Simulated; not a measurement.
# Pt3BPr, PBEsol with spin-orbit coupling: a self-consistent calculation at fixed positions

Program: an electronic-structure code (development build), plane waves with its own PAW datasets. The cell is strained, with displaced atoms. It was generated, and needn't be a real material.

## Input

Lengths are in Å, energies in eV and positions fractional. Keys for the starting density, mixing and convergence are left out.

```yaml
crystal:
  lattice:
    - [4.113714, -0.004715, 0.009218]
    - [-0.004715, 4.0703, -0.010585]
    - [0.011678, -0.013409, 5.101191]
  atoms:
    - { symbol: Pt, position: [0.990317, 0.447969, 0.506914] }
    - { symbol: Pt, position: [0.448361, 0.014061, 0.460576] }
    - { symbol: B, position: [0.520507, 0.490979, 0.646233] }
    - { symbol: Pr, position: [0.974124, 0.068938, 0.002282], spin: 2, spin_axis: [0.00229, -0.00263, 0.99999] }
    - { symbol: Pt, position: [0.513194, 0.501676, 0.119372] }
kpoints:
  mp_grid: { grid: [5, 5, 4], shift: [0.5, 0.0, 0.0] }
magnetization:
  noncollinear: true
  spin_orbit: true
scf:
  occupations: { method: cold, width: 0.0269 }
hamiltonian:
  pseudopotentials: { kind: paw_fr }
  xc: pbesol
basis:
  ecutwfc: 420
```

## Result

- Free energy: -44256.6151 eV per cell, -8851.3230 eV per atom (its zero depends on the PAW datasets)
- Energy extrapolated to zero smearing: -44256.6153 eV per cell
- Valence electrons: 70
- k-points at the start of the run: 100
- Spin: spinor wavefunctions
- Total spin moment of the cell: about (1.8, -0.1, -0.3) μB

Electrons near each atom are the smooth valence density's integral over a sphere (radii in Å: Pt 1.40, B 1.15, Pr 1.40). The spheres may overlap, only waves up to 11 Å⁻¹ are summed, and the values aren't ionic charges. The spin moments are the program's own, under a smooth weight round each atom that overlaps its neighbours', so an atom can show some of a neighbour's spin and they needn't add up to the total.

| Atom | Electrons | Spin moment (x, y, z), μB |
|---|---|---|
| Pt 1 | 17.18 | -0.01, 0.00, 0.00 |
| Pt 2 | 17.15 | 0.00, 0.00, 0.00 |
| B 3 | 2.89 | 0.00, 0.00, 0.00 |
| Pr 4 | 10.53 | 1.59, -0.07, -0.30 |
| Pt 5 | 17.15 | -0.03, 0.00, 0.01 |

Long-wave Fourier components of the smooth valence density, as its integral over the cell times exp(-iG·r), in electrons:

| h k l | d, Å | Re | Im |
|---|---|---|---|
| 0 0 1 | 5.101 | -10.4 | -11.5 |
| 1 0 0 | 4.114 | -6.87 | -0.80 |
| 0 1 0 | 4.070 | -7.55 | -8.89 |
| 1 0 1 | 3.209 | -2.86 | 14.1 |
| 1 0 -1 | 3.195 | -2.06 | -5.26 |
| 0 1 -1 | 3.190 | -2.31 | -1.03 |
| 0 1 1 | 3.174 | -2.31 | 5.41 |
| 1 -1 0 | 2.897 | -3.64 | 0.51 |
| 1 1 0 | 2.890 | -3.09 | -8.92 |
| 0 0 2 | 2.551 | 21.7 | -6.67 |
| 1 -1 1 | 2.526 | 24.8 | -0.63 |
| 1 1 -1 | 2.515 | 27.5 | 7.32 |
| 1 1 1 | 2.514 | 25.8 | 0.09 |
| 1 -1 -1 | 2.511 | 27.2 | 6.89 |

This state isn't known to be the ground state. An open f shell has many self-consistent states, and a run often ends in a higher one.
